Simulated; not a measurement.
# Tb2As2O8, r2SCAN: a self-consistent calculation at fixed positions

Program: an electronic-structure code (development build), plane waves with its own PAW datasets. The cell is a known structure type with other elements put in, then strained and with its atoms displaced. It was generated, and needn't be a real material.

## Input

Lengths are in Å, energies in eV and positions fractional. Keys for the starting density, mixing and convergence are left out.

```yaml
crystal:
  lattice:
    - [-3.479811, 3.465256, 3.042842]
    - [3.472817, -3.461631, 3.030698]
    - [3.48384, 3.465659, -3.038697]
  atoms:
    - { symbol: Tb, position: [0.883181, 0.130981, 0.754375] }
    - { symbol: Tb, position: [0.120839, 0.873084, 0.244247] }
    - { symbol: As, position: [0.625811, 0.376995, 0.245887] }
    - { symbol: As, position: [0.373983, 0.624629, 0.750466] }
    - { symbol: O, position: [0.294594, 0.220691, 0.081293] }
    - { symbol: O, position: [0.218731, 0.637821, 0.929756] }
    - { symbol: O, position: [0.63779, 0.214024, 0.419918] }
    - { symbol: O, position: [0.210203, 0.289452, 0.568207] }
    - { symbol: O, position: [0.712873, 0.782995, 0.928579] }
    - { symbol: O, position: [0.7834, 0.703374, 0.424319] }
    - { symbol: O, position: [0.360133, 0.781152, 0.578423] }
    - { symbol: O, position: [0.779931, 0.361792, 0.074447] }
kpoints:
  mp_grid: { grid: [4, 4, 4], shift: [0.0, 0.0, 0.0] }
magnetization:
  spin_polarized: false
scf:
  occupations: { method: fermi_dirac }
  lower_state_search: standard
hamiltonian:
  pseudopotentials: { kind: paw }
  xc: r2scan
basis:
  ecutwfc: 500
```

## Result

- Free energy: -34185.2648 eV per cell, -2848.7721 eV per atom (its zero depends on the PAW datasets)
- Energy extrapolated to zero smearing: -34185.2645 eV per cell
- Valence electrons: 116
- k-points at the start of the run: 36
- Spin: not polarised

Electrons near each atom are the smooth valence density's integral over a sphere (radii in Å: Tb 1.40, As 1.40, O 0.95). The spheres may overlap, only waves up to 11 Å⁻¹ are summed, and the values aren't ionic charges.

| Atom | Electrons |
|---|---|
| Tb 1 | 16.73 |
| Tb 2 | 16.76 |
| As 3 | 19.73 |
| As 4 | 19.27 |
| O 5 | 6.09 |
| O 6 | 6.05 |
| O 7 | 6.04 |
| O 8 | 6.04 |
| O 9 | 6.02 |
| O 10 | 6.10 |
| O 11 | 6.09 |
| O 12 | 6.11 |

Long-wave Fourier components of the smooth valence density, as its integral over the cell times exp(-iG·r), in electrons:

| h k l | d, Å | Re | Im |
|---|---|---|---|
| 0 0 1 | 4.913 | 1.36 | -0.73 |
| 1 -1 0 | 4.907 | 0.70 | -0.10 |
| 1 0 -1 | 4.580 | -1.76 | -0.18 |
| 1 0 0 | 4.571 | -0.49 | -0.20 |
| 0 1 0 | 4.570 | -2.37 | -0.24 |
| 0 1 -1 | 4.565 | 1.17 | 0.20 |
| 1 -1 -1 | 3.478 | 55.0 | -0.12 |
| 1 -1 1 | 3.466 | -54.9 | -0.81 |
| 1 1 -1 | 3.037 | -0.31 | 0.22 |
| 1 0 -2 | 2.770 | 8.05 | -0.15 |
| 2 -1 -1 | 2.769 | -6.69 | -0.03 |
| 0 1 1 | 2.767 | -7.33 | 0.09 |
| 2 -1 0 | 2.764 | 9.61 | 0.59 |
| 1 0 1 | 2.764 | 8.24 | 0.74 |

This state isn't known to be the ground state.
